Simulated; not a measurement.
# Ti2Cl4, PBEsol: a self-consistent calculation at fixed positions

Program: an electronic-structure code (development build), plane waves with its own PAW datasets. The cell is a known structure type with other elements put in, at an estimated volume. It was generated, and needn't be a real material.

## Input

Lengths are in Å, energies in eV and positions fractional. Keys for the starting density, mixing and convergence are left out.

```yaml
crystal:
  lattice:
    - [6.19100966, 0.0, 0.0]
    - [0.0, 6.19100966, 0.0]
    - [0.0, 0.0, 4.06967058]
  atoms:
    - { symbol: Ti, position: [0.0, 0.0, 0.0], spin: 2.0 }
    - { symbol: Ti, position: [0.5, 0.5, 0.5], spin: 2.0 }
    - { symbol: Cl, position: [0.304, 0.304, 0.0] }
    - { symbol: Cl, position: [0.696, 0.696, 0.0] }
    - { symbol: Cl, position: [0.804, 0.196, 0.5] }
    - { symbol: Cl, position: [0.196, 0.804, 0.5] }
kpoints:
  mp_grid: { grid: [3, 3, 5], shift: [0.5, 0.5, 0.0] }
magnetization:
  spin_polarized: true
scf:
  occupations: { method: fermi_dirac }
hamiltonian:
  pseudopotentials: { kind: paw }
  xc: pbesol
basis:
  ecutwfc: 420
```

## Result

- Free energy: -9198.2985 eV per cell, -1533.0497 eV per atom (its zero depends on the PAW datasets)
- Energy extrapolated to zero smearing: -9198.1896 eV per cell
- Valence electrons: 52
- k-points at the start of the run: 9
- Spin: collinear
- Total spin moment of the cell: about 4.0 μB

Electrons near each atom are the smooth valence density's integral over a sphere (radii in Å: Ti 1.40, Cl 1.28). The spheres may overlap, only waves up to 11 Å⁻¹ are summed, and the values aren't ionic charges. The spin moments are the program's own, from other spheres that don't overlap.

| Atom | Electrons | Spin moment, μB |
|---|---|---|
| Ti 1 | 10.54 | 1.59 |
| Ti 2 | 10.54 | 1.59 |
| Cl 3 | 6.20 | -0.02 |
| Cl 4 | 6.20 | -0.02 |
| Cl 5 | 6.20 | -0.02 |
| Cl 6 | 6.20 | -0.02 |

Long-wave Fourier components of the smooth valence density, as its integral over the cell times exp(-iG·r), in electrons:

| h k l | d, Å | Re | Im |
|---|---|---|---|
| 1 1 0 | 4.378 | 20.3 | 0.00 |
| 1 -1 0 | 4.378 | 20.3 | 0.00 |
| 0 1 1 | 3.401 | 10.4 | 0.00 |
| 0 1 -1 | 3.401 | 10.4 | 0.00 |
| 1 0 1 | 3.401 | 10.4 | 0.00 |
| 1 0 -1 | 3.401 | 10.4 | 0.00 |
| 0 2 0 | 3.095 | 3.69 | 0.00 |
| 2 0 0 | 3.095 | 3.69 | 0.00 |
| 1 1 1 | 2.981 | -12.3 | 0.00 |
| 1 1 -1 | 2.981 | -12.3 | 0.00 |
| 1 -1 1 | 2.981 | 12.3 | 0.00 |
| 1 -1 -1 | 2.981 | 12.3 | 0.00 |
| 1 2 0 | 2.769 | 7.31 | 0.00 |
| 1 -2 0 | 2.769 | -7.31 | 0.00 |

This state isn't known to be the ground state.
